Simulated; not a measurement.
# C4O4, PBE: a self-consistent calculation at fixed positions

Program: an electronic-structure code (development build), plane waves with its own PAW datasets. The cell is strained, with displaced atoms. It was generated, and needn't be a real material.

## Input

Lengths are in Å, energies in eV and positions fractional. Keys for the starting density, mixing and convergence are left out.

```yaml
crystal:
  lattice:
    - [5.56082234, 0.02975483, 0.06596182]
    - [0.02975483, 5.62586838, -0.02415295]
    - [0.06596182, -0.02415295, 5.69697898]
  atoms:
    - { symbol: C, position: [0.95911336, 0.95755422, 0.95878599] }
    - { symbol: C, position: [0.54687853, 0.03933671, 0.45652571] }
    - { symbol: C, position: [0.45762029, 0.53732045, 0.04349839] }
    - { symbol: C, position: [0.03647719, 0.45854442, 0.54227904] }
    - { symbol: O, position: [0.07136846, 0.06615449, 0.06693738] }
    - { symbol: O, position: [0.43720439, 0.93249496, 0.56805199] }
    - { symbol: O, position: [0.56692462, 0.43116987, 0.93351661] }
    - { symbol: O, position: [0.93045428, 0.57189814, 0.43453079] }
kpoints:
  mp_grid: { grid: [3, 3, 3], shift: [0.5, 0.5, 0.5] }
magnetization:
  spin_polarized: false
scf:
  occupations: { method: fermi_dirac, width: 0.1287 }
  lower_state_search: "off"
hamiltonian:
  pseudopotentials: { kind: paw }
  xc: pbe
basis:
  ecutwfc: 420
```

## Result

- Free energy: -3265.0755 eV per cell, -408.1344 eV per atom (its zero depends on the PAW datasets)
- Energy extrapolated to zero smearing: -3265.0755 eV per cell
- Valence electrons: 40
- k-points at the start of the run: 14
- Spin: not polarised

Electrons near each atom are the smooth valence density's integral over a sphere (radii in Å: C 1.06, O 0.95). The spheres may overlap, only waves up to 11 Å⁻¹ are summed, and the values aren't ionic charges.

| Atom | Electrons |
|---|---|
| C 1 | 5.05 |
| C 2 | 5.14 |
| C 3 | 5.27 |
| C 4 | 5.10 |
| O 5 | 6.10 |
| O 6 | 6.13 |
| O 7 | 6.18 |
| O 8 | 6.12 |

Long-wave Fourier components of the smooth valence density, as its integral over the cell times exp(-iG·r), in electrons:

| h k l | d, Å | Re | Im |
|---|---|---|---|
| 0 1 0 | 5.625 | 0.09 | 0.12 |
| 1 0 0 | 5.559 | -0.09 | 0.24 |
| 1 0 1 | 4.026 | -0.13 | -4.85 |
| 0 1 -1 | 4.020 | -0.07 | -4.70 |
| 0 1 1 | 3.985 | 0.02 | -4.76 |
| 1 1 0 | 3.976 | -0.13 | -4.27 |
| 1 -1 0 | 3.933 | 0.12 | -4.65 |
| 1 0 -1 | 3.933 | 0.01 | 3.84 |
| 1 1 1 | 3.276 | 22.4 | 0.80 |
| 1 -1 1 | 3.271 | 22.1 | -1.37 |
| 1 1 -1 | 3.244 | 22.1 | -0.85 |
| 1 -1 -1 | 3.203 | 22.0 | 0.84 |
| 0 0 2 | 2.848 | 18.1 | -0.13 |
| 0 2 0 | 2.813 | 17.7 | 0.10 |

This state isn't known to be the ground state.
